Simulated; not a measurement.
# Fe2O2, PBE: a self-consistent calculation at fixed positions

Program: an electronic-structure code (development build), plane waves with its own PAW datasets. The cell is a known structure type with other elements put in, at an estimated volume. It was generated, and needn't be a real material.

## Input

Lengths are in Å, energies in eV and positions fractional. Keys for the starting density, mixing and convergence are left out.

```yaml
crystal:
  lattice:
    - [4.2831928, 2.1415964, 2.1415964]
    - [2.1415964, 4.2831928, 2.1415964]
    - [2.1415964, 2.1415964, 4.2831928]
  atoms:
    - { symbol: Fe, position: [0.0, 0.0, 0.0], spin: 4.0 }
    - { symbol: Fe, position: [0.5, 0.5, 0.5], spin: 4.0 }
    - { symbol: O, position: [0.25, 0.25, 0.25] }
    - { symbol: O, position: [0.75, 0.75, 0.75] }
kpoints:
  mp_grid: { grid: [7, 7, 7], shift: [0.0, 0.0, 0.0] }
magnetization:
  spin_polarized: true
scf:
  occupations: { method: fermi_dirac, width: 0.0357 }
hamiltonian:
  pseudopotentials: { kind: paw }
  xc: pbe
basis:
  ecutwfc: 420
```

## Result

- Free energy: -10094.2337 eV per cell, -2523.5584 eV per atom (its zero depends on the PAW datasets)
- Energy extrapolated to zero smearing: -10094.2279 eV per cell
- Valence electrons: 44
- k-points at the start of the run: 44
- Spin: collinear
- Total spin moment of the cell: about 8.0 μB

Electrons near each atom are the smooth valence density's integral over a sphere (radii in Å: Fe 1.40, O 0.95). The spheres may overlap, only waves up to 11 Å⁻¹ are summed, and the values aren't ionic charges. The spin moments are the program's own, from other spheres that don't overlap.

| Atom | Electrons | Spin moment, μB |
|---|---|---|
| Fe 1 | 15.54 | 3.44 |
| Fe 2 | 15.54 | 3.44 |
| O 3 | 5.72 | 0.33 |
| O 4 | 5.72 | 0.33 |

Long-wave Fourier components of the smooth valence density, as its integral over the cell times exp(-iG·r), in electrons:

| h k l | d, Å | Re | Im |
|---|---|---|---|
| 0 1 1 | 2.473 | 12.4 | 0.00 |
| 1 0 1 | 2.473 | 12.4 | 0.00 |
| 1 1 0 | 2.473 | 12.4 | 0.00 |
| 2 2 2 | 2.473 | 12.4 | 0.00 |
| 1 1 2 | 2.142 | 24.5 | 0.00 |
| 1 2 1 | 2.142 | 24.5 | 0.00 |
| 2 1 1 | 2.142 | 24.5 | 0.00 |
| 0 1 -1 | 1.514 | 15.8 | 0.00 |
| 1 0 -1 | 1.514 | 15.8 | 0.00 |
| 1 -1 0 | 1.514 | 15.8 | 0.00 |
| 2 3 3 | 1.514 | 15.8 | 0.00 |
| 3 2 3 | 1.514 | 15.8 | 0.00 |
| 3 3 2 | 1.514 | 15.8 | 0.00 |
| 0 0 2 | 1.291 | 6.92 | 0.00 |

This state isn't known to be the ground state.
